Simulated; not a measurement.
# K2PtSe2, a composed functional: a self-consistent calculation at fixed positions

Program: an electronic-structure code (development build), plane waves with its own PAW datasets. The cell is a known structure type with other elements put in, at an estimated volume. It was generated, and needn't be a real material.

## Input

Lengths are in Å, energies in eV and positions fractional. Keys for the starting density, mixing and convergence are left out.

```yaml
crystal:
  lattice:
    - [0.0, 0.0, 3.729522]
    - [4.867078, -3.677579, 1.864761]
    - [4.867078, 3.677579, -1.864761]
  atoms:
    - { symbol: K, position: [0.5, 0.692, 0.692] }
    - { symbol: K, position: [0.5, 0.308, 0.308] }
    - { symbol: Pt, position: [0.0, 0.0, 0.0] }
    - { symbol: Se, position: [0.716, 0.784, 0.216] }
    - { symbol: Se, position: [0.284, 0.216, 0.784] }
kpoints:
  mp_grid: { grid: [5, 3, 3], shift: [0.5, 0.0, 0.0] }
magnetization:
  spin_polarized: false
scf:
  occupations: { method: gaussian, width: 0.1949 }
  lower_state_search: "off"
hamiltonian:
  pseudopotentials: { kind: paw }
  xc: { exchange: b88, correlation: none }
basis:
  ecutwfc: 420
```

## Result

- Free energy: -26350.0322 eV per cell, -5270.0064 eV per atom (its zero depends on the PAW datasets)
- Energy extrapolated to zero smearing: -26350.0322 eV per cell
- Valence electrons: 68
- k-points at the start of the run: 16
- Spin: not polarised

Electrons near each atom are the smooth valence density's integral over a sphere (radii in Å: K 1.40, Pt 1.40, Se 1.40). The spheres may overlap, only waves up to 11 Å⁻¹ are summed, and the values aren't ionic charges.

| Atom | Electrons |
|---|---|
| K 1 | 7.83 |
| K 2 | 7.83 |
| Pt 3 | 17.14 |
| Se 4 | 15.23 |
| Se 5 | 15.23 |

Long-wave Fourier components of the smooth valence density, as its integral over the cell times exp(-iG·r), in electrons:

| h k l | d, Å | Re | Im |
|---|---|---|---|
| 0 0 1 | 5.868 | 16.4 | 0.00 |
| 0 1 0 | 5.868 | 16.4 | 0.00 |
| 0 1 1 | 4.867 | 31.7 | 0.00 |
| 0 1 -1 | 3.678 | 2.11 | 0.00 |
| 1 0 -1 | 3.483 | -7.62 | 0.00 |
| 1 1 0 | 3.483 | -7.62 | 0.00 |
| 1 0 0 | 3.326 | -3.90 | 0.00 |
| 1 1 -1 | 3.326 | -3.90 | 0.00 |
| 0 1 2 | 2.969 | 24.0 | 0.00 |
| 0 2 1 | 2.969 | 24.0 | 0.00 |
| 0 0 2 | 2.934 | -16.3 | 0.00 |
| 0 2 0 | 2.934 | -16.3 | 0.00 |
| 1 0 -2 | 2.746 | 12.6 | 0.00 |
| 1 1 1 | 2.746 | 12.6 | 0.00 |

This state isn't known to be the ground state.
